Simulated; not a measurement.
# H4I6O2K2, PBE: a self-consistent calculation at fixed positions

Program: an electronic-structure code (development build), plane waves with its own PAW datasets. The cell is strained, with displaced atoms. It was generated, and needn't be a real material.

## Input

Lengths are in Å, energies in eV and positions fractional. Keys for the starting density, mixing and convergence are left out.

```yaml
crystal:
  lattice:
    - [4.736201, -0.016673, 0.033283]
    - [-0.036188, 10.038558, -0.008124]
    - [0.385822, -0.008131, 8.697442]
  atoms:
    - { symbol: H, position: [0.379022, 0.791599, 0.363938] }
    - { symbol: H, position: [0.878138, 0.20717, 0.872966] }
    - { symbol: H, position: [0.357243, 0.640614, 0.324566] }
    - { symbol: H, position: [0.879709, 0.352012, 0.838393] }
    - { symbol: I, position: [0.395652, 0.033325, 0.990559] }
    - { symbol: I, position: [0.874451, 0.960408, 0.508918] }
    - { symbol: O, position: [0.381943, 0.727759, 0.297251] }
    - { symbol: O, position: [0.899948, 0.267077, 0.788064] }
    - { symbol: I, position: [0.926536, 0.452257, 0.38986] }
    - { symbol: I, position: [0.422401, 0.554795, 0.911168] }
    - { symbol: K, position: [0.88794, 0.76302, 0.122824] }
    - { symbol: K, position: [0.430579, 0.231513, 0.623491] }
    - { symbol: I, position: [0.172294, 0.251152, 0.19727] }
    - { symbol: I, position: [0.668632, 0.756436, 0.700551] }
kpoints:
  mp_grid: { grid: [4, 2, 2], shift: [0.5, 0.0, 0.0] }
magnetization:
  spin_polarized: false
scf:
  occupations: { method: fermi_dirac }
  lower_state_search: "off"
hamiltonian:
  pseudopotentials: { kind: paw }
  xc: pbe
basis:
  ecutwfc: 420
```

## Result

- Free energy: -49357.8935 eV per cell, -3525.5638 eV per atom (its zero depends on the PAW datasets)
- Energy extrapolated to zero smearing: -49357.8935 eV per cell
- Valence electrons: 136
- k-points at the start of the run: 8
- Spin: not polarised

Electrons near each atom are the smooth valence density's integral over a sphere (radii in Å: H 0.66, I 1.40, O 0.95, K 1.40). The spheres may overlap, only waves up to 11 Å⁻¹ are summed, and the values aren't ionic charges.

| Atom | Electrons |
|---|---|
| H 1 | 1.36 |
| H 2 | 1.08 |
| H 3 | 1.19 |
| H 4 | 1.06 |
| I 5 | 15.07 |
| I 6 | 15.10 |
| O 7 | 6.15 |
| O 8 | 6.01 |
| I 9 | 15.08 |
| I 10 | 15.08 |
| K 11 | 7.81 |
| K 12 | 7.81 |
| I 13 | 15.00 |
| I 14 | 15.03 |

Long-wave Fourier components of the smooth valence density, as its integral over the cell times exp(-iG·r), in electrons:

| h k l | d, Å | Re | Im |
|---|---|---|---|
| 0 1 0 | 10.038 | 0.91 | 1.28 |
| 0 0 1 | 8.694 | 1.42 | 0.27 |
| 0 1 -1 | 6.577 | 8.97 | -6.80 |
| 0 1 1 | 6.567 | -11.2 | 2.04 |
| 0 2 0 | 5.019 | -6.50 | 0.41 |
| 1 0 0 | 4.730 | -1.87 | 1.83 |
| 0 2 -1 | 4.350 | -6.25 | -21.3 |
| 0 0 2 | 4.347 | 3.48 | 3.90 |
| 0 2 1 | 4.344 | 7.43 | -21.9 |
| 1 -1 0 | 4.290 | 19.1 | 16.3 |
| 1 1 0 | 4.267 | -23.0 | -12.0 |
| 1 0 1 | 4.247 | -40.4 | -48.7 |
| 1 0 -1 | 4.068 | -5.23 | -2.60 |
| 0 1 -2 | 3.991 | 18.1 | 26.0 |

This state isn't known to be the ground state.
